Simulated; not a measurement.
# Ce2Ag8P6, PBE: a self-consistent calculation at fixed positions

Program: an electronic-structure code (development build), plane waves with its own PAW datasets. The cell is a known structure type with other elements put in, then strained and with its atoms displaced. It was generated, and needn't be a real material.

## Input

Lengths are in Å, energies in eV and positions fractional. Keys for the starting density, mixing and convergence are left out.

```yaml
crystal:
  lattice:
    - [6.266655, -0.052186, -0.052643]
    - [-0.052186, 6.21332, 0.162101]
    - [-0.066876, 0.205927, 7.975132]
  atoms:
    - { symbol: Ce, position: [0.257004, 0.237994, 0.038358] }
    - { symbol: Ce, position: [0.760021, 0.767038, 0.990976] }
    - { symbol: Ag, position: [0.485358, 0.033895, 0.673715] }
    - { symbol: Ag, position: [0.478524, 0.481611, 0.673287] }
    - { symbol: Ag, position: [0.030218, 0.476979, 0.678786] }
    - { symbol: Ag, position: [0.024034, 0.022931, 0.671741] }
    - { symbol: Ag, position: [0.97164, 0.992589, 0.314974] }
    - { symbol: Ag, position: [0.999296, 0.510349, 0.316047] }
    - { symbol: Ag, position: [0.528064, 0.517129, 0.321881] }
    - { symbol: Ag, position: [0.507942, 0.983171, 0.335442] }
    - { symbol: P, position: [0.75754, 0.255719, 0.848994] }
    - { symbol: P, position: [0.248176, 0.741232, 0.846757] }
    - { symbol: P, position: [0.246056, 0.768806, 0.164233] }
    - { symbol: P, position: [0.712799, 0.261438, 0.160238] }
    - { symbol: P, position: [0.224822, 0.24719, 0.489748] }
    - { symbol: P, position: [0.732454, 0.729626, 0.52631] }
kpoints:
  mp_grid: { grid: [3, 3, 3], shift: [0.0, 0.5, 0.0] }
magnetization:
  spin_polarized: false
scf:
  occupations: { method: fermi_dirac }
  lower_state_search: "off"
hamiltonian:
  pseudopotentials: { kind: paw }
  xc: pbe
basis:
  ecutwfc: 420
```

## Result

- Free energy: -78412.1918 eV per cell, -4900.7620 eV per atom (its zero depends on the PAW datasets)
- Energy extrapolated to zero smearing: -78411.8876 eV per cell
- Valence electrons: 206
- k-points at the start of the run: 14
- Spin: not polarised

Electrons near each atom are the smooth valence density's integral over a sphere (radii in Å: Ce 1.40, Ag 1.40, P 1.39). The spheres may overlap, only waves up to 11 Å⁻¹ are summed, and the values aren't ionic charges.

| Atom | Electrons |
|---|---|
| Ce 1 | 9.27 |
| Ce 2 | 9.23 |
| Ag 3 | 18.18 |
| Ag 4 | 18.23 |
| Ag 5 | 18.24 |
| Ag 6 | 18.23 |
| Ag 7 | 18.17 |
| Ag 8 | 18.18 |
| Ag 9 | 18.25 |
| Ag 10 | 18.24 |
| P 11 | 4.47 |
| P 12 | 4.45 |
| P 13 | 4.55 |
| P 14 | 4.60 |
| P 15 | 4.77 |
| P 16 | 4.57 |

Long-wave Fourier components of the smooth valence density, as its integral over the cell times exp(-iG·r), in electrons:

| h k l | d, Å | Re | Im |
|---|---|---|---|
| 0 0 1 | 7.966 | -42.6 | -2.36 |
| 1 0 0 | 6.265 | -0.48 | -2.81 |
| 0 1 0 | 6.207 | 0.85 | -5.03 |
| 0 1 1 | 5.023 | 10.5 | 1.80 |
| 1 0 -1 | 4.964 | -8.23 | 2.13 |
| 1 0 1 | 4.887 | 13.2 | 1.09 |
| 0 1 -1 | 4.778 | -10.1 | 2.79 |
| 1 -1 0 | 4.445 | 10.3 | 1.50 |
| 1 1 0 | 4.374 | -10.2 | 1.00 |
| 0 0 2 | 3.983 | -57.5 | -4.48 |
| 1 -1 -1 | 3.964 | 1.33 | -2.12 |
| 1 1 1 | 3.876 | -1.99 | 1.68 |
| 1 -1 1 | 3.804 | 1.19 | -3.05 |
| 1 1 -1 | 3.794 | 2.10 | 2.03 |

This state isn't known to be the ground state.
